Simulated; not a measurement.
# Pd3S8P2, PBE: a self-consistent calculation at fixed positions

Program: an electronic-structure code (development build), plane waves with its own PAW datasets. The cell matches entry 1527147 of the Crystallography Open Database, at 1.032 times its volume per atom.

## Input

Lengths are in Å, energies in eV and positions fractional. Keys for the starting density, mixing and convergence are left out.

```yaml
crystal:
  lattice:
    - [6.908467, 0.0, 0.0]
    - [-3.454234, 5.982909, 0.0]
    - [0.0, 0.0, 7.31574]
  atoms:
    - { symbol: Pd, position: [0.5, 0.0, 0.0] }
    - { symbol: Pd, position: [0.0, 0.5, 0.0] }
    - { symbol: Pd, position: [0.5, 0.5, 0.0] }
    - { symbol: S, position: [0.174, 0.826, 0.177] }
    - { symbol: S, position: [0.174, 0.348, 0.177] }
    - { symbol: S, position: [0.652, 0.826, 0.177] }
    - { symbol: S, position: [0.826, 0.174, 0.823] }
    - { symbol: S, position: [0.348, 0.174, 0.823] }
    - { symbol: S, position: [0.826, 0.652, 0.823] }
    - { symbol: P, position: [0.3333, 0.6667, 0.3] }
    - { symbol: P, position: [0.6667, 0.3333, 0.7] }
    - { symbol: S, position: [0.3333, 0.6667, 0.58] }
    - { symbol: S, position: [0.6667, 0.3333, 0.42] }
kpoints:
  mp_grid: { grid: [3, 3, 3], shift: [0.0, 0.0, 0.5] }
magnetization:
  spin_polarized: false
scf:
  occupations: { method: fermi_dirac }
  lower_state_search: "off"
hamiltonian:
  pseudopotentials: { kind: paw }
  xc: pbe
basis:
  ecutwfc: 420
```

## Result

- Free energy: -29649.8352 eV per cell, -2280.7566 eV per atom (its zero depends on the PAW datasets)
- Energy extrapolated to zero smearing: -29649.8339 eV per cell
- Valence electrons: 112
- k-points at the start of the run: 10
- Spin: not polarised

Electrons near each atom are the smooth valence density's integral over a sphere (radii in Å: Pd 1.40, S 1.32, P 1.39). The spheres may overlap, only waves up to 11 Å⁻¹ are summed, and the values aren't ionic charges.

| Atom | Electrons |
|---|---|
| Pd 1 | 17.52 |
| Pd 2 | 17.52 |
| Pd 3 | 17.52 |
| S 4 | 5.49 |
| S 5 | 5.49 |
| S 6 | 5.49 |
| S 7 | 5.49 |
| S 8 | 5.49 |
| S 9 | 5.49 |
| P 10 | 5.38 |
| P 11 | 5.38 |
| S 12 | 5.30 |
| S 13 | 5.30 |

Long-wave Fourier components of the smooth valence density, as its integral over the cell times exp(-iG·r), in electrons:

| h k l | d, Å | Re | Im |
|---|---|---|---|
| 0 0 1 | 7.316 | 51.5 | 0.00 |
| 0 1 0 | 5.983 | -21.4 | 0.00 |
| 1 0 0 | 5.983 | -21.4 | 0.00 |
| 1 -1 0 | 5.983 | -21.4 | 0.00 |
| 0 1 1 | 4.631 | -0.26 | 0.00 |
| 0 1 -1 | 4.631 | -17.6 | 0.00 |
| 1 0 1 | 4.631 | -17.6 | 0.00 |
| 1 0 -1 | 4.631 | -0.26 | 0.00 |
| 1 -1 1 | 4.631 | -0.25 | 0.00 |
| 1 -1 -1 | 4.631 | -17.6 | 0.00 |
| 0 0 2 | 3.658 | 27.7 | 0.00 |
| 1 1 0 | 3.454 | -8.39 | 0.00 |
| 1 -2 0 | 3.454 | -8.39 | 0.00 |
| 2 -1 0 | 3.454 | -8.39 | 0.00 |

This state isn't known to be the ground state.
